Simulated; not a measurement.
# Bi2V2O8H, PBE: a self-consistent calculation at fixed positions

Program: an electronic-structure code (development build), plane waves with its own PAW datasets. The cell is a crystal's, with a point defect. It was generated, and needn't be a real material.

## Input

Lengths are in Å, energies in eV and positions fractional. Keys for the starting density, mixing and convergence are left out.

```yaml
crystal:
  lattice:
    - [-0.015888, 5.19933, 0.00687]
    - [2.667202, 2.617524, 5.999727]
    - [2.65551, 2.601656, -5.987666]
  atoms:
    - { symbol: Bi, position: [0.244661, 0.639984, 0.370666] }
    - { symbol: Bi, position: [0.748321, 0.366852, 0.634736] }
    - { symbol: V, position: [0.257542, 0.124082, 0.863028] }
    - { symbol: V, position: [0.757401, 0.870603, 0.13306] }
    - { symbol: O, position: [0.356009, 0.357512, 0.946551] }
    - { symbol: O, position: [0.130664, 0.064785, 0.649577] }
    - { symbol: O, position: [0.634498, 0.645626, 0.064513] }
    - { symbol: O, position: [0.853714, 0.94461, 0.355833] }
    - { symbol: O, position: [0.124897, 0.708577, 0.812032] }
    - { symbol: O, position: [0.3776, 0.188521, 0.29182] }
    - { symbol: O, position: [0.876455, 0.291243, 0.190775] }
    - { symbol: O, position: [0.622801, 0.81275, 0.705672] }
    - { symbol: H, position: [0.178987, 0.992716, 0.138296] }
kpoints:
  mp_grid: { grid: [5, 4, 4], shift: [0.5, 0.0, 0.5] }
magnetization:
  spin_polarized: false
scf:
  occupations: { method: fermi_dirac }
  lower_state_search: "off"
hamiltonian:
  pseudopotentials: { kind: paw }
  xc: pbe
basis:
  ecutwfc: 420
```

## Result

- Free energy: -35173.7457 eV per cell, -2705.6727 eV per atom (its zero depends on the PAW datasets)
- Energy extrapolated to zero smearing: -35173.6862 eV per cell
- Valence electrons: 105
- k-points at the start of the run: 40
- Spin: not polarised

Electrons near each atom are the smooth valence density's integral over a sphere (radii in Å: Bi 1.40, V 1.40, O 0.95, H 0.66). The spheres may overlap, only waves up to 11 Å⁻¹ are summed, and the values aren't ionic charges.

| Atom | Electrons |
|---|---|
| Bi 1 | 12.46 |
| Bi 2 | 12.48 |
| V 3 | 14.03 |
| V 4 | 14.07 |
| O 5 | 5.65 |
| O 6 | 5.67 |
| O 7 | 5.63 |
| O 8 | 5.69 |
| O 9 | 5.65 |
| O 10 | 5.62 |
| O 11 | 5.61 |
| O 12 | 5.67 |
| H 13 | 0.46 |

Long-wave Fourier components of the smooth valence density, as its integral over the cell times exp(-iG·r), in electrons:

| h k l | d, Å | Re | Im |
|---|---|---|---|
| 0 1 -1 | 5.994 | -5.35 | 0.57 |
| 0 1 0 | 4.880 | 5.62 | 0.32 |
| 0 0 1 | 4.873 | 4.10 | -0.48 |
| 1 1 0 | 4.775 | -1.34 | -0.20 |
| 1 0 1 | 4.765 | 2.48 | -1.37 |
| 1 1 1 | 3.726 | 0.62 | -0.37 |
| 1 0 0 | 3.724 | 0.45 | -0.54 |
| 0 2 -1 | 3.202 | -6.09 | 0.08 |
| 0 1 -2 | 3.196 | -8.04 | 0.61 |
| 1 2 -1 | 3.172 | -11.7 | 0.59 |
| 1 2 0 | 3.169 | -33.8 | 0.16 |
| 1 -1 2 | 3.164 | 11.2 | -1.30 |
| 1 1 -1 | 3.164 | -31.9 | 0.14 |
| 1 -1 1 | 3.162 | 32.3 | -1.12 |

This state isn't known to be the ground state.
